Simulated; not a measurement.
# Si4Dy2, PBE +U: a self-consistent calculation at fixed positions

Program: an electronic-structure code (development build), plane waves with its own PAW datasets. The cell matches entry 1529989 of the Crystallography Open Database, at 1.002 times its volume per atom.

## Input

Lengths are in Å, energies in eV and positions fractional. Keys for the starting density, mixing and convergence are left out.

```yaml
crystal:
  lattice:
    - [1.91644418, 3.31938139, 0.0]
    - [-1.91644418, 3.31938139, 4.11309952]
    - [3.83288836, 0.0, 4.11309952]
  atoms:
    - { symbol: Si, position: [0.25, 0.4167, 0.0833], spin: 0.0 }
    - { symbol: Si, position: [0.75, 0.9167, 0.5833], spin: 0.0 }
    - { symbol: Si, position: [0.24995, 0.08335, 0.41665], spin: 0.0 }
    - { symbol: Si, position: [0.74995, 0.58335, 0.91665], spin: 0.0 }
    - { symbol: Dy, position: [0.0, 0.0, 0.0], spin: 5.0 }
    - { symbol: Dy, position: [0.5, 0.5, 0.5], spin: -5.0 }
kpoints:
  mp_grid: { grid: [5, 4, 4], shift: [0.5, 0.5, 0.5] }
magnetization:
  spin_polarized: true
scf:
  occupations: { method: fermi_dirac, width: 0.0321 }
hamiltonian:
  pseudopotentials: { kind: paw }
  xc: pbe
  hubbard:
    projectors: all-electron-ortho-atomic
    sites: [{ species: Dy, l: f, u_eff: 5.23 }]
basis:
  ecutwfc: 420
```

## Result

- Free energy: -23755.1532 eV per cell, -3959.1922 eV per atom (its zero depends on the PAW datasets)
- Energy extrapolated to zero smearing: -23755.1493 eV per cell
- Valence electrons: 56
- k-points at the start of the run: 40
- Spin: collinear
- Total spin moment of the cell: about 0.0 μB

Electrons near each atom are the smooth valence density's integral over a sphere (radii in Å: Si 1.40, Dy 1.40). The spheres may overlap, only waves up to 11 Å⁻¹ are summed, and the values aren't ionic charges. The spin moments are the program's own, from other spheres that don't overlap.

| Atom | Electrons | Spin moment, μB |
|---|---|---|
| Si 1 | 3.97 | 0.00 |
| Si 2 | 3.97 | 0.00 |
| Si 3 | 3.97 | 0.00 |
| Si 4 | 3.97 | 0.00 |
| Dy 5 | 17.87 | 5.01 |
| Dy 6 | 17.87 | -5.01 |

Long-wave Fourier components of the smooth valence density, as the integral over the cell of the density times exp(-iG·r), in electrons:

| h k l | d, Å | Re | Im |
|---|---|---|---|
| 0 1 1 | 4.113 | 21.9 | 0.00 |
| 1 1 0 | 3.319 | 23.9 | 0.00 |
| 0 1 -1 | 3.319 | 24.0 | 0.00 |
| 1 0 1 | 3.319 | 23.9 | 0.00 |
| 1 2 1 | 2.583 | 23.4 | 0.00 |
| 1 0 -1 | 2.583 | 23.4 | 0.00 |
| 0 0 2 | 2.583 | 23.4 | 0.00 |
| 1 1 2 | 2.583 | 23.4 | 0.00 |
| 0 2 0 | 2.583 | 23.4 | 0.00 |
| 1 -1 0 | 2.583 | 23.4 | 0.00 |
| 0 2 2 | 2.057 | 17.8 | 0.00 |
| 1 2 -1 | 1.916 | 15.9 | 0.00 |
| 2 1 1 | 1.916 | 15.9 | 0.00 |
| 1 -1 2 | 1.916 | 15.9 | 0.00 |

This state isn't known to be the ground state. An open f shell has many self-consistent states, and a run often ends in a higher one.
